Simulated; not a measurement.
# Se8F6, PBE: a self-consistent calculation at fixed positions

Program: an electronic-structure code (development build), plane waves with its own PAW datasets. The cell is a known structure type with other elements put in, then strained and with its atoms displaced. It was generated, and needn't be a real material.

## Input

Lengths are in Å, energies in eV and positions fractional. Keys for the starting density, mixing and convergence are left out.

```yaml
crystal:
  lattice:
    - [-4.043911, 4.028149, 4.019825]
    - [4.035787, -4.02518, 4.008732]
    - [4.030209, 4.011478, -4.016856]
  atoms:
    - { symbol: Se, position: [0.114837, 0.113696, 0.164667] }
    - { symbol: Se, position: [0.810762, 0.532855, 0.96314] }
    - { symbol: Se, position: [0.493861, 0.026993, 0.390476] }
    - { symbol: Se, position: [0.970912, 0.788789, 0.481501] }
    - { symbol: Se, position: [0.303847, 0.479627, 0.977869] }
    - { symbol: Se, position: [0.658922, 0.618157, 0.597593] }
    - { symbol: Se, position: [0.995644, 0.287379, 0.483607] }
    - { symbol: Se, position: [0.503209, 0.989495, 0.826559] }
    - { symbol: F, position: [0.254347, 0.603053, 0.407521] }
    - { symbol: F, position: [0.386261, 0.281095, 0.658155] }
    - { symbol: F, position: [0.73494, 0.824653, 0.073871] }
    - { symbol: F, position: [0.152008, 0.729169, 0.823838] }
    - { symbol: F, position: [0.634762, 0.404736, 0.232023] }
    - { symbol: F, position: [0.870631, 0.103842, 0.74127] }
kpoints:
  mp_grid: { grid: [3, 3, 3], shift: [0.0, 0.5, 0.5] }
magnetization:
  spin_polarized: false
scf:
  occupations: { method: fermi_dirac }
  lower_state_search: "off"
hamiltonian:
  pseudopotentials: { kind: paw }
  xc: pbe
basis:
  ecutwfc: 420
```

## Result

- Free energy: -48585.2942 eV per cell, -3470.3782 eV per atom (its zero depends on the PAW datasets)
- Energy extrapolated to zero smearing: -48585.0869 eV per cell
- Valence electrons: 170
- k-points at the start of the run: 14
- Spin: not polarised

Electrons near each atom are the smooth valence density's integral over a sphere (radii in Å: Se 1.40, F 0.96). The spheres may overlap, only waves up to 11 Å⁻¹ are summed, and the values aren't ionic charges.

| Atom | Electrons |
|---|---|
| Se 1 | 14.47 |
| Se 2 | 14.45 |
| Se 3 | 14.43 |
| Se 4 | 14.47 |
| Se 5 | 14.35 |
| Se 6 | 14.49 |
| Se 7 | 14.43 |
| Se 8 | 14.36 |
| F 9 | 6.56 |
| F 10 | 6.59 |
| F 11 | 6.58 |
| F 12 | 6.56 |
| F 13 | 6.57 |
| F 14 | 6.57 |

Long-wave Fourier components of the smooth valence density, as its integral over the cell times exp(-iG·r), in electrons:

| h k l | d, Å | Re | Im |
|---|---|---|---|
| 1 -1 0 | 5.704 | 8.43 | -4.01 |
| 1 0 -1 | 5.696 | 0.41 | 5.36 |
| 0 1 0 | 5.684 | -3.99 | 2.07 |
| 0 0 1 | 5.684 | -8.89 | 6.48 |
| 1 0 0 | 5.683 | 1.47 | 4.85 |
| 0 1 -1 | 5.679 | 0.07 | 5.23 |
| 1 -1 -1 | 4.033 | 6.18 | 10.2 |
| 1 -1 1 | 4.020 | 2.45 | -6.34 |
| 1 1 -1 | 4.014 | 7.88 | 5.54 |
| 2 -1 -1 | 3.295 | 17.9 | -6.74 |
| 1 -2 0 | 3.290 | -37.9 | 4.94 |
| 2 -1 0 | 3.289 | 38.5 | 10.8 |
| 1 0 -2 | 3.287 | 7.62 | 14.1 |
| 2 0 -1 | 3.286 | -22.3 | 5.61 |

This state isn't known to be the ground state.
